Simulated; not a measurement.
# F8Li4Cs4, r2SCAN: a self-consistent calculation at fixed positions

Program: an electronic-structure code (development build), plane waves with its own PAW datasets. The cell is strained, with displaced atoms. It was generated, and needn't be a real material.

## Input

Lengths are in Å, energies in eV and positions fractional. Keys for the starting density, mixing and convergence are left out.

```yaml
crystal:
  lattice:
    - [6.197676, 0.057791, -0.037411]
    - [3.042874, -6.026151, 0.008651]
    - [0.170165, 0.039557, -8.356504]
  atoms:
    - { symbol: F, position: [0.666187, 0.674708, 0.746046] }
    - { symbol: F, position: [0.340684, 0.32511, 0.249066] }
    - { symbol: Li, position: [0.459393, 0.574694, 0.641627] }
    - { symbol: Li, position: [0.958065, 0.588365, 0.862906] }
    - { symbol: Li, position: [0.535582, 0.414196, 0.360854] }
    - { symbol: Li, position: [0.038543, 0.425595, 0.138269] }
    - { symbol: Cs, position: [0.665022, 0.181002, 0.923886] }
    - { symbol: Cs, position: [0.155707, 0.184405, 0.571491] }
    - { symbol: Cs, position: [0.340022, 0.821583, 0.07514] }
    - { symbol: Cs, position: [0.839249, 0.81886, 0.427765] }
    - { symbol: F, position: [0.153457, 0.700948, 0.746537] }
    - { symbol: F, position: [0.84822, 0.300093, 0.248044] }
    - { symbol: F, position: [0.599758, 0.279899, 0.577917] }
    - { symbol: F, position: [0.112706, 0.286352, 0.925126] }
    - { symbol: F, position: [0.406248, 0.713593, 0.423084] }
    - { symbol: F, position: [0.885167, 0.712319, 0.07563] }
kpoints:
  mp_grid: { grid: [3, 3, 2], shift: [0.5, 0.5, 0.0] }
magnetization:
  spin_polarized: false
scf:
  occupations: { method: cold, width: 0.0219 }
  lower_state_search: "off"
hamiltonian:
  pseudopotentials: { kind: paw }
  xc: r2scan
basis:
  ecutwfc: 500
```

## Result

- Free energy: -30066.9176 eV per cell, -1879.1823 eV per atom (its zero depends on the PAW datasets)
- Energy extrapolated to zero smearing: -30066.9176 eV per cell
- Valence electrons: 104
- k-points at the start of the run: 10
- Spin: not polarised

Electrons near each atom are the smooth valence density's integral over a sphere (radii in Å: F 0.96, Li 1.40, Cs 1.40). The spheres may overlap, only waves up to 11 Å⁻¹ are summed, and the values aren't ionic charges.

| Atom | Electrons |
|---|---|
| F 1 | 6.71 |
| F 2 | 6.72 |
| Li 3 | 3.73 |
| Li 4 | 3.67 |
| Li 5 | 3.75 |
| Li 6 | 3.76 |
| Cs 7 | 6.68 |
| Cs 8 | 6.68 |
| Cs 9 | 6.68 |
| Cs 10 | 6.68 |
| F 11 | 6.71 |
| F 12 | 6.71 |
| F 13 | 6.73 |
| F 14 | 6.73 |
| F 15 | 6.73 |
| F 16 | 6.74 |

Long-wave Fourier components of the smooth valence density, as its integral over the cell times exp(-iG·r), in electrons:

| h k l | d, Å | Re | Im |
|---|---|---|---|
| 0 0 1 | 8.355 | -0.21 | 0.03 |
| 0 1 0 | 6.054 | -13.9 | -0.13 |
| 1 0 0 | 5.556 | 0.12 | 0.58 |
| 1 1 0 | 5.474 | 0.04 | 0.14 |
| 0 1 -1 | 4.923 | 6.56 | -0.26 |
| 0 1 1 | 4.882 | -6.86 | -0.04 |
| 1 0 1 | 4.687 | 13.2 | 0.25 |
| 1 1 1 | 4.620 | -13.0 | -0.09 |
| 1 0 -1 | 4.569 | 13.9 | -0.35 |
| 1 1 -1 | 4.539 | -12.8 | -0.44 |
| 0 0 2 | 4.178 | -0.67 | -0.82 |
| 0 1 -2 | 3.453 | 11.0 | -0.38 |
| 0 1 2 | 3.424 | 11.3 | 0.26 |
| 1 -1 0 | 3.410 | 1.40 | 0.00 |

This state isn't known to be the ground state.
